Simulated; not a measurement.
# Fe2Sm, r2SCAN +U: a self-consistent calculation at fixed positions

Program: an electronic-structure code (development build), plane waves with its own PAW datasets. The cell is a known structure type with other elements put in, then strained and with its atoms displaced. It was generated, and needn't be a real material.

## Input

Lengths are in Å, energies in eV and positions fractional. Keys for the starting density, mixing and convergence are left out.

```yaml
crystal:
  lattice:
    - [-0.00186, 3.960631, -0.01987]
    - [3.940589, -0.00186, -0.003629]
    - [1.973777, 2.003547, -4.836136]
  atoms:
    - { symbol: Fe, position: [0.770993, 0.244733, 0.48737] }
    - { symbol: Fe, position: [0.246358, 0.718777, 0.50427] }
    - { symbol: Sm, position: [0.00898, 0.008625, 0.994434] }
kpoints:
  mp_grid: { grid: [5, 5, 4], shift: [0.0, 0.0, 0.0] }
magnetization:
  spin_polarized: false
scf:
  occupations: { method: fermi_dirac }
hamiltonian:
  pseudopotentials: { kind: paw }
  xc: r2scan
  hubbard:
    projectors: all-electron-ortho-atomic
    sites: [{ species: Fe, l: d, u_eff: 4.16 }]
basis:
  ecutwfc: 500
```

## Result

- Free energy: -17213.6485 eV per cell, -5737.8828 eV per atom (its zero depends on the PAW datasets)
- Energy extrapolated to zero smearing: -17213.5574 eV per cell
- Valence electrons: 48
- k-points at the start of the run: 51
- Spin: not polarised

Electrons near each atom are the smooth valence density's integral over a sphere (radii in Å: Fe 1.40, Sm 1.40). The spheres may overlap, only waves up to 11 Å⁻¹ are summed, and the values aren't ionic charges.

| Atom | Electrons |
|---|---|
| Fe 1 | 15.20 |
| Fe 2 | 15.19 |
| Sm 3 | 13.66 |

Eigenvalues of the Hubbard occupation matrices (for one spin):

- Fe 1 3d: 0.14 0.36 0.95 0.96 0.96
- Fe 2 3d: 0.14 0.35 0.95 0.96 0.96

Long-wave Fourier components of the smooth valence density, as its integral over the cell times exp(-iG·r), in electrons:

| h k l | d, Å | Re | Im |
|---|---|---|---|
| 0 0 1 | 4.824 | -15.6 | -0.30 |
| 1 0 1 | 3.677 | 9.62 | -0.20 |
| 1 0 0 | 3.651 | 12.1 | -0.68 |
| 0 1 1 | 3.650 | 10.9 | -0.08 |
| 0 1 0 | 3.646 | 8.08 | -0.79 |
| 1 -1 0 | 2.795 | -13.4 | 3.66 |
| 1 1 1 | 2.792 | -13.5 | -2.49 |
| 1 0 2 | 2.509 | 6.58 | 0.09 |
| 0 1 2 | 2.494 | 7.60 | 0.20 |
| 0 1 -1 | 2.489 | 9.76 | -0.38 |
| 1 0 -1 | 2.485 | 4.44 | -0.43 |
| 1 1 2 | 2.425 | 26.5 | 1.94 |
| 1 -1 1 | 2.424 | 26.4 | -2.59 |
| 1 -1 -1 | 2.412 | 26.2 | -4.08 |

This state isn't known to be the ground state.
